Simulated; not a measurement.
# P2O7Cu2, r2SCAN: a self-consistent calculation at fixed positions

Program: an electronic-structure code (development build), plane waves with its own PAW datasets. The cell is strained, with displaced atoms. It was generated, and needn't be a real material.

## Input

Lengths are in Å, energies in eV and positions fractional. Keys for the starting density, mixing and convergence are left out.

```yaml
crystal:
  lattice:
    - [3.420696, 3.953607, 0.02448]
    - [3.580956, -4.08838, 0.050763]
    - [1.468564, -0.015166, -4.343958]
  atoms:
    - { symbol: P, position: [0.188459, 0.189767, 0.092375] }
    - { symbol: P, position: [0.81346, 0.797274, 0.923107] }
    - { symbol: O, position: [0.007173, 0.012065, 0.985258] }
    - { symbol: O, position: [0.35604, 0.035501, 0.263609] }
    - { symbol: O, position: [0.946441, 0.634941, 0.71749] }
    - { symbol: O, position: [0.645933, 0.950826, 0.727641] }
    - { symbol: O, position: [0.045734, 0.362798, 0.279272] }
    - { symbol: O, position: [0.372942, 0.382086, 0.778211] }
    - { symbol: O, position: [0.631398, 0.638631, 0.195259] }
    - { symbol: Cu, position: [0.302678, 0.675608, 0.500982] }
    - { symbol: Cu, position: [0.686492, 0.301491, 0.50879] }
kpoints:
  mp_grid: { grid: [4, 4, 4], shift: [0.5, 0.0, 0.5] }
magnetization:
  spin_polarized: false
scf:
  occupations: { method: fermi_dirac }
  lower_state_search: "off"
hamiltonian:
  pseudopotentials: { kind: paw }
  xc: r2scan
total_charge: 1
basis:
  ecutwfc: 500
```

## Result

- Free energy: -18767.2566 eV per cell, -1706.1142 eV per atom (its zero depends on the PAW datasets)
- Energy extrapolated to zero smearing: -18767.1848 eV per cell
- Valence electrons: 89
- k-points at the start of the run: 32
- Spin: not polarised

Electrons near each atom are the smooth valence density's integral over a sphere (radii in Å: P 1.39, O 0.95, Cu 1.40). The spheres may overlap, only waves up to 11 Å⁻¹ are summed, and the values aren't ionic charges.

| Atom | Electrons |
|---|---|
| P 1 | 9.49 |
| P 2 | 9.91 |
| O 3 | 6.19 |
| O 4 | 5.88 |
| O 5 | 5.85 |
| O 6 | 5.81 |
| O 7 | 5.84 |
| O 8 | 5.80 |
| O 9 | 5.99 |
| Cu 10 | 18.66 |
| Cu 11 | 18.57 |

Long-wave Fourier components of the smooth valence density, as its integral over the cell times exp(-iG·r), in electrons:

| h k l | d, Å | Re | Im |
|---|---|---|---|
| 0 1 0 | 5.226 | -9.65 | -0.37 |
| 1 0 0 | 5.029 | -8.08 | -0.25 |
| 0 0 1 | 4.359 | -23.3 | 1.44 |
| 1 -1 0 | 4.019 | -10.9 | 1.47 |
| 0 1 1 | 3.830 | 12.1 | 0.36 |
| 1 0 1 | 3.768 | 7.88 | 0.38 |
| 1 1 0 | 3.326 | 15.5 | 1.92 |
| 1 1 1 | 3.159 | -44.6 | -2.79 |
| 0 1 -1 | 3.011 | 18.4 | 1.73 |
| 1 0 -1 | 2.963 | 18.3 | 0.73 |
| 1 -1 1 | 2.963 | 31.1 | -0.47 |
| 1 -1 -1 | 2.946 | 30.4 | -1.15 |
| 0 2 0 | 2.613 | -10.8 | -2.90 |
| 0 2 1 | 2.524 | 15.7 | 1.72 |

This state isn't known to be the ground state.
